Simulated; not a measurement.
# CrCuO2, PBE0: a self-consistent calculation at fixed positions

Program: an electronic-structure code (development build), plane waves with its own PAW datasets. The cell is a known structure type with other elements put in, at an estimated volume. It was generated, and needn't be a real material.

## Input

Lengths are in Å, energies in eV and positions fractional. Keys for the starting density, mixing and convergence are left out.

```yaml
crystal:
  lattice:
    - [0.78395313, -2.98505536, 0.0]
    - [0.0, 1.5954684, -2.64190411]
    - [5.29114699, 2.98505536, 0.0]
  atoms:
    - { symbol: Cr, position: [0.0, 0.0, 0.0], spin: 3.0 }
    - { symbol: Cu, position: [0.5, 0.5, 0.5], spin: 1.0 }
    - { symbol: O, position: [0.1111, 0.8889, 0.3333], spin: 0.0 }
    - { symbol: O, position: [0.8889, 0.1111, 0.6667], spin: 0.0 }
kpoints:
  mp_grid: { grid: [4, 4, 2], shift: [0, 0, 0] }
magnetization:
  spin_polarized: true
scf:
  occupations: { method: fermi_dirac }
hamiltonian:
  pseudopotentials: { kind: paw }
  xc: pbe0
basis:
  ecutwfc: 420
```

## Result

The hybrid ran on the mesh above. Its free energy and density were then corrected to a 7×7×3 mesh, by adding the change that a PBE run showed between the two meshes.

- Free energy: -11133.2170 eV per cell, -2783.3043 eV per atom (its zero depends on the PAW datasets)
- Valence electrons: 45
- k-points at the start of the run: 14
- Spin: collinear
- Total spin moment of the cell: about 2.2 μB

Electrons near each atom are the smooth valence density's integral over a sphere (radii in Å: Cr 1.40, Cu 1.40, O 0.95). The spheres may overlap, only waves up to 11 Å⁻¹ are summed, and the values aren't ionic charges. The spin moments are the program's own, from other spheres that don't overlap.

| Atom | Electrons | Spin moment, μB |
|---|---|---|
| Cr 1 | 13.33 | 2.84 |
| Cu 2 | 18.99 | -0.96 |
| O 3 | 5.71 | -0.36 |
| O 4 | 5.71 | -0.36 |

Long-wave Fourier components of the smooth valence density, as its integral over the cell times exp(-iG·r), in electrons:

| h k l | d, Å | Re | Im |
|---|---|---|---|
| 0 0 1 | 5.808 | -10.7 | 0.00 |
| 0 0 2 | 2.904 | 18.9 | 0.00 |
| 0 1 0 | 2.642 | 1.32 | 0.00 |
| 1 0 0 | 2.642 | 1.32 | 0.00 |
| 1 -1 -1 | 2.642 | 1.32 | 0.00 |
| 1 -1 0 | 2.555 | 23.1 | 0.00 |
| 0 1 1 | 2.555 | 23.0 | 0.00 |
| 1 0 -1 | 2.555 | 23.0 | 0.00 |
| 0 1 -1 | 2.278 | 13.4 | 0.00 |
| 1 -1 -2 | 2.278 | 13.4 | 0.00 |
| 1 0 1 | 2.278 | 13.4 | 0.00 |
| 1 -1 1 | 2.121 | -10.8 | 0.00 |
| 0 1 2 | 2.121 | -10.8 | 0.00 |
| 1 0 -2 | 2.121 | -10.8 | 0.00 |

This state isn't known to be the ground state. A hybrid can settle in a wrong state on a partly filled d or f shell, so these values are doubtful.
